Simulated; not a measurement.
# YIr2Si2, PBE with spin-orbit coupling: a self-consistent calculation at fixed positions

Program: an electronic-structure code (development build), plane waves with its own PAW datasets. The cell matches entry 1538248 of the Crystallography Open Database, at 0.967 times its volume per atom.

## Input

Lengths are in Å, energies in eV and positions fractional. Keys for the starting density, mixing and convergence are left out.

```yaml
crystal:
  lattice:
    - [-2.00272571, 2.00272571, 4.89802424]
    - [2.00272571, -2.00272571, 4.89802424]
    - [2.00272571, 2.00272571, -4.89802424]
  atoms:
    - { symbol: "Y", position: [0.0, 0.0, 0.0] }
    - { symbol: Ir, position: [0.75, 0.25, 0.5], spin: 1, spin_axis: [0.35397, 0.35397, -0.86569] }
    - { symbol: Ir, position: [0.25, 0.75, 0.5], spin: 1, spin_axis: [0.35397, 0.35397, -0.86569] }
    - { symbol: Si, position: [0.375, 0.375, 0.0] }
    - { symbol: Si, position: [0.625, 0.625, 0.0] }
kpoints:
  mp_grid: { grid: [5, 5, 6], shift: [0.5, 0.5, 0.5] }
magnetization:
  noncollinear: true
  spin_orbit: true
scf:
  occupations: { method: fermi_dirac }
hamiltonian:
  pseudopotentials: { kind: paw_fr }
  xc: pbe
basis:
  ecutwfc: 420
```

## Result

- Free energy: -29060.4705 eV per cell, -5812.0941 eV per atom (its zero depends on the PAW datasets)
- Energy extrapolated to zero smearing: -29060.4393 eV per cell
- Valence electrons: 53
- k-points at the start of the run: 45
- Spin: spinor wavefunctions, with every site's spin moment under 0.01 μB

Electrons near each atom are the smooth valence density's integral over a sphere (radii in Å: Y 1.40, Ir 1.40, Si 1.40). The spheres may overlap, only waves up to 11 Å⁻¹ are summed, and the values aren't ionic charges.

| Atom | Electrons |
|---|---|
| Y 1 | 8.95 |
| Ir 2 | 16.45 |
| Ir 3 | 16.45 |
| Si 4 | 4.29 |
| Si 5 | 4.29 |

Long-wave Fourier components of the smooth valence density, as its integral over the cell times exp(-iG·r), in electrons:

| h k l | d, Å | Re | Im |
|---|---|---|---|
| 1 1 -1 | 4.898 | -19.5 | 0.00 |
| 0 1 0 | 3.708 | 4.04 | 0.00 |
| 0 1 -1 | 3.708 | 4.04 | 0.00 |
| 1 0 0 | 3.708 | 4.04 | 0.00 |
| 1 0 -1 | 3.708 | 4.04 | 0.00 |
| 0 0 1 | 2.832 | -12.1 | 0.00 |
| 1 -1 0 | 2.832 | -12.1 | 0.00 |
| 1 2 -2 | 2.531 | 5.05 | 0.00 |
| 1 2 -1 | 2.531 | 5.05 | 0.00 |
| 2 1 -2 | 2.531 | 5.05 | 0.00 |
| 2 1 -1 | 2.531 | 5.05 | 0.00 |
| 0 2 -1 | 2.452 | 19.7 | 0.00 |
| 1 1 0 | 2.452 | 19.7 | 0.00 |
| 1 1 -2 | 2.452 | 19.7 | 0.00 |

This state isn't known to be the ground state.
